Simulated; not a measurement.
# Tb4Bi4, PBE: a self-consistent calculation at fixed positions

Program: an electronic-structure code (development build), plane waves with its own PAW datasets. The cell is strained, with displaced atoms. It was generated, and needn't be a real material.

## Input

Lengths are in Å, energies in eV and positions fractional. Keys for the starting density, mixing and convergence are left out.

```yaml
crystal:
  lattice:
    - [-3.0254, 3.100003, 6.455023]
    - [3.464748, -3.197495, 6.723443]
    - [3.163805, 3.06748, 0.085464]
  atoms:
    - { symbol: Tb, position: [0.010994, 0.994566, 0.983497] }
    - { symbol: Tb, position: [0.012536, 0.491737, 0.517268] }
    - { symbol: Tb, position: [0.492302, 0.993233, 0.49484] }
    - { symbol: Tb, position: [0.495192, 0.484582, 0.972524] }
    - { symbol: Bi, position: [0.252559, 0.231635, 0.985092] }
    - { symbol: Bi, position: [0.243893, 0.753137, 0.512548] }
    - { symbol: Bi, position: [0.75271, 0.255697, 0.531959] }
    - { symbol: Bi, position: [0.761309, 0.747117, 0.971059] }
kpoints:
  mp_grid: { grid: [3, 3, 4], shift: [0.0, 0.5, 0.5] }
magnetization:
  spin_polarized: false
scf:
  occupations: { method: fermi_dirac }
  lower_state_search: "off"
hamiltonian:
  pseudopotentials: { kind: paw }
  xc: pbe
basis:
  ecutwfc: 420
```

## Result

- Free energy: -89347.1625 eV per cell, -11168.3953 eV per atom (its zero depends on the PAW datasets)
- Energy extrapolated to zero smearing: -89345.4750 eV per cell
- Valence electrons: 136
- k-points at the start of the run: 18
- Spin: not polarised

Electrons near each atom are the smooth valence density's integral over a sphere (radii in Å: Tb 1.40, Bi 1.40). The spheres may overlap, only waves up to 11 Å⁻¹ are summed, and the values aren't ionic charges.

| Atom | Electrons |
|---|---|
| Tb 1 | 16.85 |
| Tb 2 | 16.82 |
| Tb 3 | 16.82 |
| Tb 4 | 16.82 |
| Bi 5 | 13.07 |
| Bi 6 | 13.05 |
| Bi 7 | 13.02 |
| Bi 8 | 12.99 |

Long-wave Fourier components of the smooth valence density, as its integral over the cell times exp(-iG·r), in electrons:

| h k l | d, Å | Re | Im |
|---|---|---|---|
| 0 1 0 | 7.652 | 1.18 | -1.15 |
| 1 0 0 | 7.251 | 1.41 | -3.89 |
| 1 1 0 | 6.577 | 0.00 | -0.59 |
| 1 -1 0 | 4.514 | -0.10 | -3.99 |
| 0 0 1 | 4.402 | -0.18 | 11.2 |
| 1 2 0 | 4.037 | -3.01 | -4.82 |
| 0 1 1 | 3.894 | 1.87 | -3.83 |
| 2 1 0 | 3.858 | -0.76 | -0.18 |
| 0 2 0 | 3.826 | 14.5 | 4.59 |
| 1 0 -1 | 3.768 | 1.98 | -0.76 |
| 1 0 1 | 3.758 | -1.58 | 1.53 |
| 0 1 -1 | 3.743 | 0.62 | 1.84 |
| 1 1 1 | 3.722 | 14.4 | 4.64 |
| 2 0 0 | 3.626 | 14.4 | -0.57 |

This state isn't known to be the ground state.
